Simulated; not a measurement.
# O6CdPd, PBE with spin-orbit coupling: a self-consistent calculation at fixed positions

Program: an electronic-structure code (development build), plane waves with its own PAW datasets. The cell is a known structure type with other elements put in, at an estimated volume. It was generated, and needn't be a real material.

## Input

Lengths are in Å, energies in eV and positions fractional. Keys for the starting density, mixing and convergence are left out.

```yaml
crystal:
  lattice:
    - [4.79608, 0.0, 0.0]
    - [-2.39804, 4.153528, 0.0]
    - [-2.39804, 1.384509, 4.528585]
  atoms:
    - { symbol: O, position: [0.25, 0.083, 0.751] }
    - { symbol: O, position: [0.917, 0.416, 0.751] }
    - { symbol: O, position: [0.584, 0.75, 0.751] }
    - { symbol: O, position: [0.75, 0.917, 0.249] }
    - { symbol: O, position: [0.083, 0.584, 0.249] }
    - { symbol: O, position: [0.416, 0.25, 0.249] }
    - { symbol: Cd, position: [0.5, 0.5, 0.5] }
    - { symbol: Pd, position: [0.0, 0.0, 0.0], spin: 1, spin_axis: [0.49739, -0.47332, 0.72703] }
kpoints:
  mp_grid: { grid: [5, 5, 4], shift: [0.0, 0.0, 0.0] }
magnetization:
  noncollinear: true
  spin_orbit: true
scf:
  occupations: { method: fermi_dirac, width: 0.0869 }
hamiltonian:
  pseudopotentials: { kind: paw_fr }
  xc: pbe
basis:
  ecutwfc: 420
```

## Result

- Free energy: -18617.1633 eV per cell, -2327.1454 eV per atom (its zero depends on the PAW datasets)
- Energy extrapolated to zero smearing: -18617.0868 eV per cell
- Valence electrons: 74
- k-points at the start of the run: 51
- Spin: spinor wavefunctions
- Total spin moment of the cell: about (0.0, 0.1, 3.1) μB

Electrons near each atom are the smooth valence density's integral over a sphere (radii in Å: O 0.95, Cd 1.40, Pd 1.40). The spheres may overlap, only waves up to 11 Å⁻¹ are summed, and the values aren't ionic charges. The spin moments are the program's own, under a smooth weight round each atom that overlaps its neighbours', so an atom can show some of a neighbour's spin and they needn't add up to the total.

| Atom | Electrons | Spin moment (x, y, z), μB |
|---|---|---|
| O 1 | 5.49 | 0.00, 0.02, 0.46 |
| O 2 | 5.49 | 0.01, 0.02, 0.46 |
| O 3 | 5.49 | 0.01, 0.02, 0.45 |
| O 4 | 5.49 | 0.00, 0.02, 0.46 |
| O 5 | 5.49 | 0.01, 0.02, 0.46 |
| O 6 | 5.49 | 0.01, 0.02, 0.45 |
| Cd 7 | 19.86 | 0.00, 0.01, 0.19 |
| Pd 8 | 18.04 | 0.00, 0.01, 0.30 |

Long-wave Fourier components of the smooth valence density, as its integral over the cell times exp(-iG·r), in electrons:

| h k l | d, Å | Re | Im |
|---|---|---|---|
| 0 0 1 | 4.529 | -1.76 | 0.00 |
| 0 1 0 | 3.972 | -1.92 | 0.00 |
| 1 0 0 | 3.972 | -1.92 | 0.00 |
| 1 -1 -1 | 3.972 | -1.92 | 0.00 |
| 0 1 1 | 3.544 | 27.2 | 0.00 |
| 1 0 -1 | 3.544 | 27.2 | 0.00 |
| 1 -1 0 | 3.544 | 27.2 | 0.00 |
| 0 1 -1 | 2.629 | 22.2 | 0.00 |
| 1 0 1 | 2.629 | 22.2 | 0.00 |
| 1 -1 -2 | 2.629 | 22.2 | 0.00 |
| 1 1 0 | 2.398 | 9.57 | 0.00 |
| 1 -2 -1 | 2.398 | 9.57 | 0.00 |
| 2 -1 -1 | 2.398 | 9.57 | 0.00 |
| 1 0 -2 | 2.274 | -1.95 | 0.00 |

This state isn't known to be the ground state.
